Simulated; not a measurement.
# Ag5P2O6, PBE: a self-consistent calculation at fixed positions

Program: an electronic-structure code (development build), plane waves with its own PAW datasets. The cell is a known structure type with other elements put in, at an estimated volume. It was generated, and needn't be a real material.

## Input

Lengths are in Å, energies in eV and positions fractional. Keys for the starting density, mixing and convergence are left out.

```yaml
crystal:
  lattice:
    - [2.874279, 4.978394, 0.0]
    - [-2.874279, 4.978394, 0.0]
    - [0.0, 0.0, 6.226984]
  atoms:
    - { symbol: Ag, position: [0.0, 0.0, 0.2412] }
    - { symbol: Ag, position: [0.0, 0.0, 0.7588] }
    - { symbol: P, position: [0.6667, 0.6666, 0.5] }
    - { symbol: P, position: [0.3333, 0.3334, 0.5] }
    - { symbol: Ag, position: [0.5, 0.5, 0.0] }
    - { symbol: Ag, position: [0.0, 0.5, 0.0] }
    - { symbol: Ag, position: [0.5, 0.0, 0.0] }
    - { symbol: O, position: [0.6208, 0.3792, 0.6892] }
    - { symbol: O, position: [0.0, 0.6208, 0.6892] }
    - { symbol: O, position: [0.3792, 0.0, 0.6892] }
    - { symbol: O, position: [0.0, 0.3792, 0.3108] }
    - { symbol: O, position: [0.3792, 0.6208, 0.3108] }
    - { symbol: O, position: [0.6208, 0.0, 0.3108] }
kpoints:
  mp_grid: { grid: [4, 4, 3], shift: [0.0, 0.0, 0.0] }
magnetization:
  spin_polarized: false
scf:
  occupations: { method: gaussian, width: 0.0216 }
  lower_state_search: "off"
hamiltonian:
  pseudopotentials: { kind: paw }
  xc: pbe
basis:
  ecutwfc: 420
```

## Result

- Free energy: -42857.3080 eV per cell, -3296.7160 eV per atom (its zero depends on the PAW datasets)
- Energy extrapolated to zero smearing: -42857.3073 eV per cell
- Valence electrons: 141
- k-points at the start of the run: 17
- Spin: not polarised

Electrons near each atom are the smooth valence density's integral over a sphere (radii in Å: Ag 1.40, P 1.39, O 0.95). The spheres may overlap, only waves up to 11 Å⁻¹ are summed, and the values aren't ionic charges.

| Atom | Electrons |
|---|---|
| Ag 1 | 18.03 |
| Ag 2 | 18.03 |
| P 3 | 4.17 |
| P 4 | 4.17 |
| Ag 5 | 18.22 |
| Ag 6 | 18.22 |
| Ag 7 | 18.22 |
| O 8 | 5.56 |
| O 9 | 5.56 |
| O 10 | 5.56 |
| O 11 | 5.56 |
| O 12 | 5.56 |
| O 13 | 5.56 |

Long-wave Fourier components of the smooth valence density, as its integral over the cell times exp(-iG·r), in electrons:

| h k l | d, Å | Re | Im |
|---|---|---|---|
| 0 0 1 | 6.227 | 33.0 | 0.00 |
| 0 1 0 | 4.978 | 8.11 | 0.00 |
| 1 0 0 | 4.978 | 8.11 | 0.00 |
| 1 1 0 | 4.978 | 8.11 | 0.00 |
| 0 1 1 | 3.888 | -8.88 | 0.00 |
| 0 1 -1 | 3.888 | -8.88 | 0.00 |
| 1 0 1 | 3.888 | -8.88 | 0.00 |
| 1 0 -1 | 3.888 | -8.88 | 0.00 |
| 1 1 1 | 3.888 | -8.88 | 0.00 |
| 1 1 -1 | 3.888 | -8.88 | 0.00 |
| 0 0 2 | 3.114 | -3.01 | 0.00 |
| 1 2 0 | 2.874 | 3.13 | 0.00 |
| 1 -1 0 | 2.874 | 3.13 | 0.00 |
| 2 1 0 | 2.874 | 3.13 | 0.00 |

This state isn't known to be the ground state.
